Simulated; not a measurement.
# Se3Ga6Te, r2SCAN: a self-consistent calculation at fixed positions

Program: an electronic-structure code (development build), plane waves with its own PAW datasets. The system is an isolated atom, molecule or cluster in a periodic box.

## Input

Lengths are in Å, energies in eV and positions fractional. Keys for the starting density, mixing and convergence are left out.

```yaml
crystal:
  lattice:
    - [14.001375, 0.0, 0.0]
    - [0.0, 15.492322, 0.0]
    - [0.0, 0.0, 16.776619]
  atoms:
    - { symbol: Se, position: [0.641381721, 0.538368901, 0.475677381] }
    - { symbol: Ga, position: [0.57148386, 0.683288068, 0.399635724] }
    - { symbol: Ga, position: [0.649562763, 0.459117413, 0.374330054] }
    - { symbol: Ga, position: [0.503286426, 0.479636565, 0.496812189] }
    - { symbol: Se, position: [0.517973679, 0.39139867, 0.399916401] }
    - { symbol: Ga, position: [0.412967542, 0.485461527, 0.292466748] }
    - { symbol: Te, position: [0.350437237, 0.560203993, 0.529576669] }
    - { symbol: Ga, position: [0.425694991, 0.316711932, 0.630352689] }
    - { symbol: Ga, position: [0.530362631, 0.447956274, 0.707533252] }
    - { symbol: Se, position: [0.558046964, 0.363996835, 0.608357037] }
kpoints:
  mp_grid: { grid: [1, 1, 1], shift: [0.0, 0.0, 0.0] }
magnetization:
  spin_polarized: false
scf:
  occupations: { method: fermi_dirac }
  lower_state_search: "off"
hamiltonian:
  pseudopotentials: { kind: paw }
  xc: r2scan
basis:
  ecutwfc: 500
```

## Result

- Free energy: -46162.8371 eV per cell, -4616.2837 eV per atom (its zero depends on the PAW datasets)
- Energy extrapolated to zero smearing: -46162.7729 eV per cell
- Valence electrons: 142
- k-points at the start of the run: 1
- Spin: not polarised

Electrons near each atom are the smooth valence density's integral over a sphere (radii in Å: Se 1.40, Ga 1.40, Te 1.40). The spheres may overlap, only waves up to 11 Å⁻¹ are summed, and the values aren't ionic charges.

| Atom | Electrons |
|---|---|
| Se 1 | 15.50 |
| Ga 2 | 11.47 |
| Ga 3 | 12.52 |
| Ga 4 | 12.63 |
| Se 5 | 15.47 |
| Ga 6 | 11.48 |
| Te 7 | 14.07 |
| Ga 8 | 12.20 |
| Ga 9 | 11.97 |
| Se 10 | 15.63 |

Long-wave Fourier components of the smooth valence density, as its integral over the cell times exp(-iG·r), in electrons:

| h k l | d, Å | Re | Im |
|---|---|---|---|
| 0 0 1 | 16.777 | -104 | -6.22 |
| 0 1 0 | 15.492 | -113 | -22.4 |
| 1 0 0 | 14.001 | -115 | 12.9 |
| 0 1 1 | 11.382 | 98.3 | 20.6 |
| 0 1 -1 | 11.382 | 65.2 | 2.61 |
| 1 0 1 | 10.750 | 90.3 | -9.96 |
| 1 0 -1 | 10.750 | 74.6 | -14.1 |
| 1 1 0 | 10.388 | 89.6 | 12.3 |
| 1 -1 0 | 10.388 | 90.1 | -34.0 |
| 1 1 1 | 8.832 | -83.2 | -6.03 |
| 1 1 -1 | 8.832 | -44.2 | -0.45 |
| 1 -1 1 | 8.832 | -51.9 | 17.4 |
| 1 -1 -1 | 8.832 | -74.7 | 29.8 |
| 0 0 2 | 8.388 | 30.2 | 10.8 |

This state isn't known to be the ground state.
